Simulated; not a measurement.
# Se2, r2SCAN: a self-consistent calculation at fixed positions

Program: an electronic-structure code (development build), plane waves with its own PAW datasets. The system is an isolated atom, molecule or cluster in a periodic box.

## Input

Lengths are in Å, energies in eV and positions fractional. Keys for the starting density, mixing and convergence are left out.

```yaml
crystal:
  lattice:
    - [10.035602, 0.0, 0.0]
    - [0.0, 11.249888, 0.0]
    - [0.0, 0.0, 11.372034]
  atoms:
    - { symbol: Se, position: [0.980327, 0.958447, 0.688344] }
    - { symbol: Se, position: [0.990501, 0.203652, 0.694902] }
kpoints:
  mp_grid: { grid: [1, 1, 1], shift: [0.0, 0.0, 0.0] }
magnetization:
  spin_polarized: false
scf:
  occupations: { method: fermi_dirac }
  lower_state_search: "off"
hamiltonian:
  pseudopotentials: { kind: paw }
  xc: r2scan
basis:
  ecutwfc: 500
```

## Result

- Free energy: -10952.7912 eV per cell, -5476.3956 eV per atom (its zero depends on the PAW datasets)
- Energy extrapolated to zero smearing: -10952.6525 eV per cell
- Valence electrons: 32
- k-points at the start of the run: 1
- Spin: not polarised

Electrons near each atom are the smooth valence density's integral over a sphere (radii in Å: Se 1.40). The spheres may overlap, only waves up to 11 Å⁻¹ are summed, and the values aren't ionic charges.

| Atom | Electrons |
|---|---|
| Se 1 | 14.50 |
| Se 2 | 14.50 |

Long-wave Fourier components of the smooth valence density, as its integral over the cell times exp(-iG·r), in electrons:

| h k l | d, Å | Re | Im |
|---|---|---|---|
| 0 0 1 | 11.372 | -11.1 | 28.8 |
| 0 1 0 | 11.250 | 19.5 | -10.9 |
| 1 0 0 | 10.036 | 30.5 | 2.80 |
| 0 1 1 | 7.998 | 3.00 | 20.9 |
| 0 1 -1 | 7.998 | -16.9 | -14.1 |
| 1 0 1 | 7.525 | -13.1 | 26.5 |
| 1 0 -1 | 7.525 | -8.04 | -28.5 |
| 1 1 0 | 7.489 | 18.9 | -8.39 |
| 1 -1 0 | 7.489 | 18.1 | 12.4 |
| 1 1 1 | 6.255 | 1.00 | 19.6 |
| 1 1 -1 | 6.255 | -14.5 | -14.5 |
| 1 -1 1 | 6.255 | -17.9 | 12.3 |
| 1 -1 -1 | 6.255 | 4.85 | -20.3 |
| 0 0 2 | 5.686 | -20.8 | -18.8 |

This state isn't known to be the ground state.
